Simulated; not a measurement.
# DyNiSb, PBE +U: a self-consistent calculation at fixed positions

Program: an electronic-structure code (development build), plane waves with its own PAW datasets. The cell is a known structure type with other elements put in, then strained and with its atoms displaced. It was generated, and needn't be a real material.

## Input

Lengths are in Å, energies in eV and positions fractional. Keys for the starting density, mixing and convergence are left out.

```yaml
crystal:
  lattice:
    - [0.006361, 3.175034, 3.164457]
    - [3.163261, -0.003164, 3.173982]
    - [3.147939, 3.169238, 0.012158]
  atoms:
    - { symbol: Dy, position: [0.464541, 0.4869, 0.519822], spin: 5.0 }
    - { symbol: Ni, position: [0.178691, 0.275269, 0.274474], spin: 2.0 }
    - { symbol: Sb, position: [0.941966, 0.966376, 0.038761] }
kpoints:
  mp_grid: { grid: [5, 5, 5], shift: [0.0, 0.5, 0.0] }
magnetization:
  spin_polarized: true
scf:
  occupations: { method: fermi_dirac }
hamiltonian:
  pseudopotentials: { kind: paw }
  xc: pbe
  hubbard:
    projectors: all-electron-ortho-atomic
    sites:
      - { species: Dy, l: f, u_eff: 2.53 }
      - { species: Ni, l: d, u_eff: 2.87 }
basis:
  ecutwfc: 420
```

## Result

- Free energy: -22930.2452 eV per cell, -7643.4151 eV per atom (its zero depends on the PAW datasets)
- Energy extrapolated to zero smearing: -22930.2297 eV per cell
- Valence electrons: 53
- k-points at the start of the run: 63
- Spin: collinear
- Total spin moment of the cell: about 4.9 μB

Electrons near each atom are the smooth valence density's integral over a sphere (radii in Å: Dy 1.40, Ni 1.38, Sb 1.40). The spheres may overlap, only waves up to 11 Å⁻¹ are summed, and the values aren't ionic charges. The spin moments are the program's own, from other spheres that don't overlap.

| Atom | Electrons | Spin moment, μB |
|---|---|---|
| Dy 1 | 17.90 | 4.90 |
| Ni 2 | 17.88 | -0.01 |
| Sb 3 | 13.28 | -0.01 |

Long-wave Fourier components of the smooth valence density, as its integral over the cell times exp(-iG·r), in electrons:

| h k l | d, Å | Re | Im |
|---|---|---|---|
| 0 1 0 | 3.663 | -6.46 | -13.7 |
| 1 1 1 | 3.658 | -6.25 | 15.6 |
| 1 0 0 | 3.648 | 2.24 | -12.9 |
| 0 0 1 | 3.639 | -6.37 | -15.4 |
| 1 0 1 | 3.174 | 8.74 | -1.68 |
| 1 1 0 | 3.163 | 6.70 | 4.96 |
| 0 1 1 | 3.152 | 8.85 | 3.47 |
| 2 1 1 | 2.241 | 23.6 | 14.4 |
| 1 2 1 | 2.240 | 26.5 | 5.67 |
| 1 -1 0 | 2.240 | 25.6 | 8.94 |
| 0 1 -1 | 2.239 | 26.9 | 4.83 |
| 1 1 2 | 2.233 | 27.7 | 0.92 |
| 1 0 -1 | 2.225 | 23.9 | 13.5 |
| 1 -1 1 | 1.914 | 1.86 | -9.66 |

This state isn't known to be the ground state. An open f shell has many self-consistent states, and a run often ends in a higher one.
